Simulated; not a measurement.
# KHSiMn, HSE06: a self-consistent calculation at fixed positions

Program: an electronic-structure code (development build), plane waves with its own PAW datasets. The cell is a known structure type with other elements put in, at an estimated volume. It was generated, and needn't be a real material.

## Input

Lengths are in Å, energies in eV and positions fractional. Keys for the starting density, mixing and convergence are left out.

```yaml
crystal:
  lattice:
    - [4.245684, 0.0, 0.0]
    - [-2.122842, 3.676872, 0.0]
    - [0.0, 0.0, 5.201912]
  atoms:
    - { symbol: K, position: [0.0, 0.0, 0.0] }
    - { symbol: H, position: [0.6667, 0.3333, 0.8759] }
    - { symbol: Si, position: [0.3333, 0.6667, 0.4555] }
    - { symbol: Mn, position: [0.6667, 0.3333, 0.5423], spin: 4.5 }
kpoints:
  mp_grid: { grid: [3, 3, 2], shift: [0, 0, 0] }
magnetization:
  spin_polarized: true
scf:
  occupations: { method: fermi_dirac }
hamiltonian:
  pseudopotentials: { kind: paw }
  xc: hse06
basis:
  ecutwfc: 420
```

## Result

The hybrid ran on the mesh above. Its free energy and density were then corrected to a 5×5×4 mesh, by adding the change that a PBE run showed between the two meshes.

- Free energy: -6088.1023 eV per cell, -1522.0256 eV per atom (its zero depends on the PAW datasets)
- Valence electrons: 29
- k-points at the start of the run: 8
- Spin: collinear
- Total spin moment of the cell: about 3.0 μB

Electrons near each atom are the smooth valence density's integral over a sphere (radii in Å: K 1.40, H 0.66, Si 1.40, Mn 1.40). The spheres may overlap, only waves up to 11 Å⁻¹ are summed, and the values aren't ionic charges. The spin moments are the program's own, from other spheres that don't overlap.

| Atom | Electrons | Spin moment, μB |
|---|---|---|
| K 1 | 7.88 | -0.01 |
| H 2 | 0.67 | -0.07 |
| Si 3 | 3.22 | -0.51 |
| Mn 4 | 14.20 | 3.23 |

Long-wave Fourier components of the smooth valence density, as its integral over the cell times exp(-iG·r), in electrons:

| h k l | d, Å | Re | Im |
|---|---|---|---|
| 0 0 1 | 5.202 | -7.33 | 3.33 |
| 1 0 0 | 3.677 | -1.08 | 9.20 |
| 0 1 0 | 3.677 | -1.08 | -9.20 |
| 1 -1 0 | 3.677 | -1.09 | -9.20 |
| 1 0 1 | 3.002 | 7.20 | -8.74 |
| 1 0 -1 | 3.002 | 13.3 | -5.73 |
| 0 1 1 | 3.002 | 13.3 | 5.73 |
| 0 1 -1 | 3.002 | 7.20 | 8.74 |
| 1 -1 1 | 3.002 | 13.3 | 5.72 |
| 1 -1 -1 | 3.002 | 7.21 | 8.73 |
| 0 0 2 | 2.601 | 13.0 | -3.66 |
| 0 1 2 | 2.123 | -3.31 | -4.08 |
| 0 1 -2 | 2.123 | 2.90 | -7.52 |
| 1 0 2 | 2.123 | 2.90 | 7.52 |

This state isn't known to be the ground state.
